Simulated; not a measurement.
# Nb3Si6, r2SCAN0: a self-consistent calculation at fixed positions

Program: an electronic-structure code (development build), plane waves with its own PAW datasets. The cell is a known structure type with other elements put in, at an estimated volume. It was generated, and needn't be a real material.

## Input

Lengths are in Å, energies in eV and positions fractional. Keys for the starting density, mixing and convergence are left out.

```yaml
crystal:
  lattice:
    - [2.43078, 4.210233, 0.0]
    - [-2.43078, 4.210233, 0.0]
    - [0.0, 0.0, 6.638389]
  atoms:
    - { symbol: Nb, position: [0.5, 0.5, 0.5] }
    - { symbol: Nb, position: [0.5, 0.0, 0.83333] }
    - { symbol: Nb, position: [0.0, 0.5, 0.16667] }
    - { symbol: Si, position: [0.16667, 0.16667, 0.5] }
    - { symbol: Si, position: [0.83333, 0.33334, 0.83333] }
    - { symbol: Si, position: [0.66666, 0.16667, 0.16667] }
    - { symbol: Si, position: [0.83333, 0.83333, 0.5] }
    - { symbol: Si, position: [0.16667, 0.66666, 0.83333] }
    - { symbol: Si, position: [0.33334, 0.83333, 0.16667] }
kpoints:
  mp_grid: { grid: [3, 3, 2], shift: [0, 0, 0] }
magnetization:
  spin_polarized: false
scf:
  occupations: { method: fermi_dirac, width: 0.0192 }
hamiltonian:
  pseudopotentials: { kind: paw }
  xc: r2scan0
basis:
  ecutwfc: 500
```

## Result

The hybrid ran on the mesh above. Its free energy and density were then corrected to a 4×4×3 mesh, by adding the change that an r2SCAN run showed between the two meshes.

- Free energy: -17526.3852 eV per cell, -1947.3761 eV per atom (its zero depends on the PAW datasets)
- Valence electrons: 63
- k-points at the start of the run: 6
- Spin: not polarised

Electrons near each atom are the smooth valence density's integral over a sphere (radii in Å: Nb 1.40, Si 1.40). The spheres may overlap, only waves up to 11 Å⁻¹ are summed, and the values aren't ionic charges.

| Atom | Electrons |
|---|---|
| Nb 1 | 11.50 |
| Nb 2 | 11.50 |
| Nb 3 | 11.50 |
| Si 4 | 3.54 |
| Si 5 | 3.54 |
| Si 6 | 3.54 |
| Si 7 | 3.54 |
| Si 8 | 3.54 |
| Si 9 | 3.54 |

Long-wave Fourier components of the smooth valence density, as its integral over the cell times exp(-iG·r), in electrons:

| h k l | d, Å | Re | Im |
|---|---|---|---|
| 0 1 0 | 4.210 | -7.00 | 0.00 |
| 1 0 0 | 4.210 | -7.00 | 0.00 |
| 1 1 0 | 4.210 | -7.00 | 0.00 |
| 1 0 1 | 3.555 | 6.46 | -11.2 |
| 1 0 -1 | 3.555 | 6.46 | 11.2 |
| 0 1 1 | 3.555 | 6.46 | 11.2 |
| 0 1 -1 | 3.555 | 6.46 | -11.2 |
| 1 1 1 | 3.555 | -12.9 | 0.00 |
| 1 1 -1 | 3.555 | -12.9 | 0.00 |
| 0 1 2 | 2.607 | -5.02 | 8.70 |
| 0 1 -2 | 2.607 | -5.02 | -8.70 |
| 1 0 2 | 2.607 | -5.02 | -8.70 |
| 1 0 -2 | 2.607 | -5.02 | 8.70 |
| 1 1 2 | 2.607 | 10.0 | 0.00 |

This state isn't known to be the ground state.
